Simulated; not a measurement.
# HfF6K, BLYP: a self-consistent calculation at fixed positions

Program: an electronic-structure code (development build), plane waves with its own PAW datasets. The cell is a known structure type with other elements put in, then strained and with its atoms displaced. It was generated, and needn't be a real material.

## Input

Lengths are in Å, energies in eV and positions fractional. Keys for the starting density, mixing and convergence are left out.

```yaml
crystal:
  lattice:
    - [4.984302, -0.00347, -0.005462]
    - [-0.626416, 5.013009, 0.000283]
    - [-0.627845, -0.715954, 4.922009]
  atoms:
    - { symbol: Hf, position: [0.982337, 0.006268, 0.986529] }
    - { symbol: F, position: [0.704942, 0.786193, 0.098275] }
    - { symbol: F, position: [0.102739, 0.717121, 0.790342] }
    - { symbol: F, position: [0.781767, 0.109346, 0.712018] }
    - { symbol: F, position: [0.295079, 0.205403, 0.901283] }
    - { symbol: F, position: [0.88744, 0.276237, 0.21382] }
    - { symbol: F, position: [0.233844, 0.901937, 0.282273] }
    - { symbol: K, position: [0.519344, 0.502473, 0.49601] }
kpoints:
  mp_grid: { grid: [4, 4, 4], shift: [0.5, 0.0, 0.0] }
magnetization:
  spin_polarized: false
scf:
  occupations: { method: fermi_dirac }
  lower_state_search: "off"
hamiltonian:
  pseudopotentials: { kind: paw }
  xc: blyp
basis:
  ecutwfc: 420
```

## Result

- Free energy: -22158.7412 eV per cell, -2769.8427 eV per atom (its zero depends on the PAW datasets)
- Energy extrapolated to zero smearing: -22158.5978 eV per cell
- Valence electrons: 77
- k-points at the start of the run: 32
- Spin: not polarised

Electrons near each atom are the smooth valence density's integral over a sphere (radii in Å: Hf 1.40, F 0.96, K 1.40). The spheres may overlap, only waves up to 11 Å⁻¹ are summed, and the values aren't ionic charges.

| Atom | Electrons |
|---|---|
| Hf 1 | 26.09 |
| F 2 | 6.76 |
| F 3 | 6.74 |
| F 4 | 6.85 |
| F 5 | 6.74 |
| F 6 | 6.80 |
| F 7 | 6.65 |
| K 8 | 7.80 |

Long-wave Fourier components of the smooth valence density, as its integral over the cell times exp(-iG·r), in electrons:

| h k l | d, Å | Re | Im |
|---|---|---|---|
| 0 1 0 | 4.960 | 25.9 | -1.09 |
| 0 0 1 | 4.921 | 25.4 | 1.58 |
| 1 0 0 | 4.894 | 23.0 | 3.46 |
| 0 1 -1 | 3.776 | 22.9 | -1.93 |
| 1 -1 0 | 3.763 | 20.7 | 2.04 |
| 1 0 -1 | 3.751 | 22.1 | -1.32 |
| 0 1 1 | 3.266 | 25.8 | 0.98 |
| 1 1 0 | 3.259 | 25.7 | -0.14 |
| 1 0 1 | 3.244 | 24.7 | 3.53 |
| 1 1 -1 | 2.992 | 19.9 | 0.45 |
| 1 -1 -1 | 2.991 | 18.4 | 1.14 |
| 1 -1 1 | 2.987 | 19.5 | 4.11 |
| 1 1 1 | 2.506 | -12.6 | 2.92 |
| 0 2 0 | 2.480 | 4.32 | -2.38 |

This state isn't known to be the ground state.
